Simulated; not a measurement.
# O6Pb2TeMg, PBE: a self-consistent calculation at fixed positions

Program: an electronic-structure code (development build), plane waves with its own PAW datasets. The cell is strained, with displaced atoms. It was generated, and needn't be a real material.

## Input

Lengths are in Å, energies in eV and positions fractional. Keys for the starting density, mixing and convergence are left out.

```yaml
crystal:
  lattice:
    - [0.004591, 3.982256, 3.985916]
    - [3.981363, 0.005167, 3.985339]
    - [3.984614, 3.984932, 0.001915]
  atoms:
    - { symbol: O, position: [0.735919, 0.265463, 0.275788] }
    - { symbol: O, position: [0.247933, 0.753546, 0.256401] }
    - { symbol: O, position: [0.269969, 0.740433, 0.742391] }
    - { symbol: O, position: [0.743964, 0.262225, 0.748479] }
    - { symbol: O, position: [0.268058, 0.268274, 0.7285] }
    - { symbol: O, position: [0.741412, 0.730444, 0.261993] }
    - { symbol: Pb, position: [0.255694, 0.257527, 0.258549] }
    - { symbol: Pb, position: [0.738119, 0.758084, 0.742323] }
    - { symbol: Te, position: [0.516171, 0.501253, 0.49129] }
    - { symbol: Mg, position: [0.006157, 0.987295, 0.007349] }
kpoints:
  mp_grid: { grid: [4, 4, 4], shift: [0.0, 0.0, 0.0] }
magnetization:
  spin_polarized: false
scf:
  occupations: { method: fermi_dirac }
  lower_state_search: "off"
hamiltonian:
  pseudopotentials: { kind: paw }
  xc: pbe
total_charge: -2
basis:
  ecutwfc: 420
```

## Result

- Free energy: -36091.9055 eV per cell, -3609.1906 eV per atom (its zero depends on the PAW datasets)
- Energy extrapolated to zero smearing: -36091.8702 eV per cell
- Valence electrons: 92
- k-points at the start of the run: 36
- Spin: not polarised

Electrons near each atom are the smooth valence density's integral over a sphere (radii in Å: O 0.95, Pb 1.40, Te 1.40, Mg 1.40). The spheres may overlap, only waves up to 11 Å⁻¹ are summed, and the values aren't ionic charges.

| Atom | Electrons |
|---|---|
| O 1 | 5.88 |
| O 2 | 5.78 |
| O 3 | 5.79 |
| O 4 | 5.80 |
| O 5 | 5.79 |
| O 6 | 5.88 |
| Pb 7 | 12.04 |
| Pb 8 | 12.04 |
| Te 9 | 15.95 |
| Mg 10 | 9.79 |

Long-wave Fourier components of the smooth valence density, as its integral over the cell times exp(-iG·r), in electrons:

| h k l | d, Å | Re | Im |
|---|---|---|---|
| 1 1 1 | 4.603 | -3.63 | 0.62 |
| 0 0 1 | 4.600 | -7.36 | -0.97 |
| 1 0 0 | 4.596 | -7.05 | 0.86 |
| 0 1 0 | 4.595 | -6.20 | 0.80 |
| 1 1 0 | 3.985 | 10.6 | -0.71 |
| 1 0 1 | 3.981 | 10.5 | -2.39 |
| 0 1 1 | 3.981 | 10.7 | 2.22 |
| 1 1 2 | 2.818 | 20.9 | 1.22 |
| 2 1 1 | 2.817 | 20.6 | -2.48 |
| 1 2 1 | 2.817 | 21.0 | -1.01 |
| 1 0 -1 | 2.816 | 21.1 | -0.47 |
| 0 1 -1 | 2.815 | 20.9 | 0.54 |
| 1 -1 0 | 2.812 | 20.8 | -1.65 |
| 2 2 1 | 2.404 | -0.86 | 1.55 |

This state isn't known to be the ground state.
